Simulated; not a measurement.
# Fe2O2Br2, PBE +U: a self-consistent calculation at fixed positions

Program: an electronic-structure code (development build), plane waves with its own PAW datasets. The cell is a known structure type with other elements put in, then strained and with its atoms displaced. It was generated, and needn't be a real material.

## Input

Lengths are in Å, energies in eV and positions fractional. Keys for the starting density, mixing and convergence are left out.

```yaml
crystal:
  lattice:
    - [3.888869, -0.003715, -0.001572]
    - [-0.003269, 3.427459, -0.012175]
    - [-0.003206, -0.028223, 7.899957]
  atoms:
    - { symbol: Fe, position: [0.000294, 0.486327, 0.091166], spin: 4.0 }
    - { symbol: Fe, position: [0.485772, 0.026023, 0.906268], spin: -4.0 }
    - { symbol: O, position: [0.9957, 0.994603, 0.913663] }
    - { symbol: O, position: [0.494795, 0.483114, 0.079701] }
    - { symbol: Br, position: [0.011766, 0.997165, 0.310627] }
    - { symbol: Br, position: [0.486346, 0.512549, 0.710018] }
kpoints:
  mp_grid: { grid: [5, 5, 3], shift: [0.5, 0.0, 0.0] }
magnetization:
  spin_polarized: true
scf:
  occupations: { method: fermi_dirac }
hamiltonian:
  pseudopotentials: { kind: paw }
  xc: pbe
  hubbard:
    projectors: all-electron-ortho-atomic
    sites: [{ species: Fe, l: d, u_eff: 2.24 }]
total_charge: 2
basis:
  ecutwfc: 420
```

## Result

- Free energy: -15671.0124 eV per cell, -2611.8354 eV per atom (its zero depends on the PAW datasets)
- Energy extrapolated to zero smearing: -15670.9463 eV per cell
- Valence electrons: 56
- k-points at the start of the run: 38
- Spin: collinear
- Total spin moment of the cell: about 0.1 μB

Electrons near each atom are the smooth valence density's integral over a sphere (radii in Å: Fe 1.40, O 0.95, Br 1.40). The spheres may overlap, only waves up to 11 Å⁻¹ are summed, and the values aren't ionic charges. The spin moments are the program's own, from other spheres that don't overlap.

| Atom | Electrons | Spin moment, μB |
|---|---|---|
| Fe 1 | 15.45 | 3.42 |
| Fe 2 | 15.71 | -3.25 |
| O 3 | 5.54 | -0.05 |
| O 4 | 5.55 | 0.06 |
| Br 5 | 5.74 | 0.06 |
| Br 6 | 5.87 | -0.09 |

Long-wave Fourier components of the smooth valence density, as its integral over the cell times exp(-iG·r), in electrons:

| h k l | d, Å | Re | Im |
|---|---|---|---|
| 0 0 1 | 7.900 | 31.0 | 0.65 |
| 0 0 2 | 3.950 | 8.48 | 1.25 |
| 1 0 0 | 3.889 | 0.04 | -1.80 |
| 1 0 -1 | 3.490 | -0.88 | 14.1 |
| 1 0 1 | 3.488 | 0.10 | -15.7 |
| 0 1 0 | 3.427 | -0.09 | -2.99 |
| 0 1 -1 | 3.152 | -0.65 | -14.0 |
| 0 1 1 | 3.136 | -0.60 | 8.48 |
| 1 0 -2 | 2.772 | -0.29 | 9.79 |
| 1 0 2 | 2.770 | 1.05 | -9.98 |
| 0 0 3 | 2.633 | -0.43 | -0.71 |
| 0 1 -2 | 2.598 | -0.63 | -28.9 |
| 0 1 2 | 2.580 | 0.01 | 26.1 |
| 1 -1 0 | 2.574 | -8.19 | -1.83 |

This state isn't known to be the ground state.
